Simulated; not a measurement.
# Ag4Ti4, PBE: a self-consistent calculation at fixed positions

Program: an electronic-structure code (development build), plane waves with its own PAW datasets. The cell is a known structure type with other elements put in, then strained and with its atoms displaced. It was generated, and needn't be a real material.

## Input

Lengths are in Å, energies in eV and positions fractional. Keys for the starting density, mixing and convergence are left out.

```yaml
crystal:
  lattice:
    - [7.111064, -0.014268, -0.01172]
    - [-0.008779, 4.366, -0.003237]
    - [-0.009313, -0.004181, 5.647868]
  atoms:
    - { symbol: Ag, position: [0.032045, 0.243719, 0.598236] }
    - { symbol: Ag, position: [0.494969, 0.737712, 0.097403] }
    - { symbol: Ag, position: [0.546349, 0.283357, 0.906224] }
    - { symbol: Ag, position: [0.944574, 0.766744, 0.392352] }
    - { symbol: Ti, position: [0.178407, 0.280321, 0.145869] }
    - { symbol: Ti, position: [0.315106, 0.760062, 0.655068] }
    - { symbol: Ti, position: [0.641261, 0.253091, 0.345923] }
    - { symbol: Ti, position: [0.806905, 0.713679, 0.859646] }
kpoints:
  mp_grid: { grid: [3, 4, 3], shift: [0.5, 0.0, 0.5] }
magnetization:
  spin_polarized: false
scf:
  occupations: { method: fermi_dirac }
  lower_state_search: "off"
hamiltonian:
  pseudopotentials: { kind: paw }
  xc: pbe
basis:
  ecutwfc: 420
```

## Result

- Free energy: -40355.1102 eV per cell, -5044.3888 eV per atom (its zero depends on the PAW datasets)
- Energy extrapolated to zero smearing: -40354.8329 eV per cell
- Valence electrons: 124
- k-points at the start of the run: 19
- Spin: not polarised

Electrons near each atom are the smooth valence density's integral over a sphere (radii in Å: Ag 1.40, Ti 1.40). The spheres may overlap, only waves up to 11 Å⁻¹ are summed, and the values aren't ionic charges.

| Atom | Electrons |
|---|---|
| Ag 1 | 18.22 |
| Ag 2 | 18.44 |
| Ag 3 | 18.43 |
| Ag 4 | 18.20 |
| Ti 5 | 10.41 |
| Ti 6 | 10.41 |
| Ti 7 | 10.53 |
| Ti 8 | 10.54 |

Long-wave Fourier components of the smooth valence density, as its integral over the cell times exp(-iG·r), in electrons:

| h k l | d, Å | Re | Im |
|---|---|---|---|
| 1 0 0 | 7.111 | -3.28 | 5.82 |
| 0 0 1 | 5.648 | 2.07 | -1.30 |
| 1 0 -1 | 4.430 | -41.1 | 1.46 |
| 1 0 1 | 4.415 | -37.1 | 4.27 |
| 0 1 0 | 4.366 | -5.61 | 0.13 |
| 1 -1 0 | 3.727 | 8.69 | -1.16 |
| 1 1 0 | 3.714 | 0.34 | -1.63 |
| 2 0 0 | 3.555 | 31.0 | -6.45 |
| 0 1 -1 | 3.457 | -13.8 | 2.07 |
| 0 1 1 | 3.452 | -0.46 | -0.41 |
| 1 -1 -1 | 3.112 | 6.59 | 3.78 |
| 1 -1 1 | 3.110 | 7.88 | -3.67 |
| 1 1 -1 | 3.107 | -11.4 | -5.75 |
| 1 1 1 | 3.099 | 0.39 | 2.32 |

This state isn't known to be the ground state.
